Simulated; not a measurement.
# COH3Br, a composed functional: a self-consistent calculation at fixed positions

Program: an electronic-structure code (development build), plane waves with its own PAW datasets. The system is an isolated atom, molecule or cluster in a periodic box.

## Input

Lengths are in Å, energies in eV and positions fractional. Keys for the starting density, mixing and convergence are left out.

```yaml
crystal:
  lattice:
    - [11.554992, 0.0, 0.0]
    - [0.0, 10.398201, 0.0]
    - [0.0, 0.0, 10.117574]
  atoms:
    - { symbol: C, position: [0.511580586, 0.514643383, 0.489022637] }
    - { symbol: O, position: [0.410349857, 0.447455728, 0.508438915] }
    - { symbol: H, position: [0.49387525, 0.593916386, 0.417347] }
    - { symbol: H, position: [0.539801083, 0.55689087, 0.582653] }
    - { symbol: Br, position: [0.634570116, 0.406083614, 0.417355601] }
    - { symbol: H, position: [0.365429884, 0.491414906, 0.578452014] }
kpoints:
  mp_grid: { grid: [1, 1, 1], shift: [0.0, 0.0, 0.0] }
magnetization:
  spin_polarized: false
scf:
  occupations: { method: fermi_dirac, width: 0.0146 }
  lower_state_search: "off"
hamiltonian:
  pseudopotentials: { kind: paw }
  xc: { exchange: r2scan, correlation: pbe }
basis:
  ecutwfc: 500
```

## Result

- Free energy: -3660.3561 eV per cell, -610.0594 eV per atom (its zero depends on the PAW datasets)
- Energy extrapolated to zero smearing: -3660.3561 eV per cell
- Valence electrons: 20
- k-points at the start of the run: 1
- Spin: not polarised

Electrons near each atom are the smooth valence density's integral over a sphere (radii in Å: C 1.06, O 0.95, H 0.66, Br 1.40). The spheres may overlap, only waves up to 11 Å⁻¹ are summed, and the values aren't ionic charges.

| Atom | Electrons |
|---|---|
| C 1 | 4.65 |
| O 2 | 6.03 |
| H 3 | 0.87 |
| H 4 | 0.90 |
| Br 5 | 6.20 |
| H 6 | 1.00 |

Long-wave Fourier components of the smooth valence density, as its integral over the cell times exp(-iG·r), in electrons:

| h k l | d, Å | Re | Im |
|---|---|---|---|
| 1 0 0 | 11.555 | -15.7 | 1.66 |
| 0 1 0 | 10.398 | -17.3 | -4.56 |
| 0 0 1 | 10.118 | -17.7 | -2.88 |
| 1 1 0 | 7.729 | 15.1 | 2.09 |
| 1 -1 0 | 7.729 | 12.4 | -3.67 |
| 1 0 1 | 7.612 | 16.6 | 1.04 |
| 1 0 -1 | 7.612 | 11.5 | -2.62 |
| 0 1 1 | 7.251 | 14.1 | 6.03 |
| 0 1 -1 | 7.251 | 16.9 | 1.77 |
| 1 1 1 | 6.142 | -14.5 | -4.93 |
| 1 1 -1 | 6.142 | -12.1 | 0.23 |
| 1 -1 1 | 6.142 | -14.3 | 2.54 |
| 1 -1 -1 | 6.142 | -8.59 | 2.70 |
| 2 0 0 | 5.777 | 6.58 | -0.53 |

This state isn't known to be the ground state.
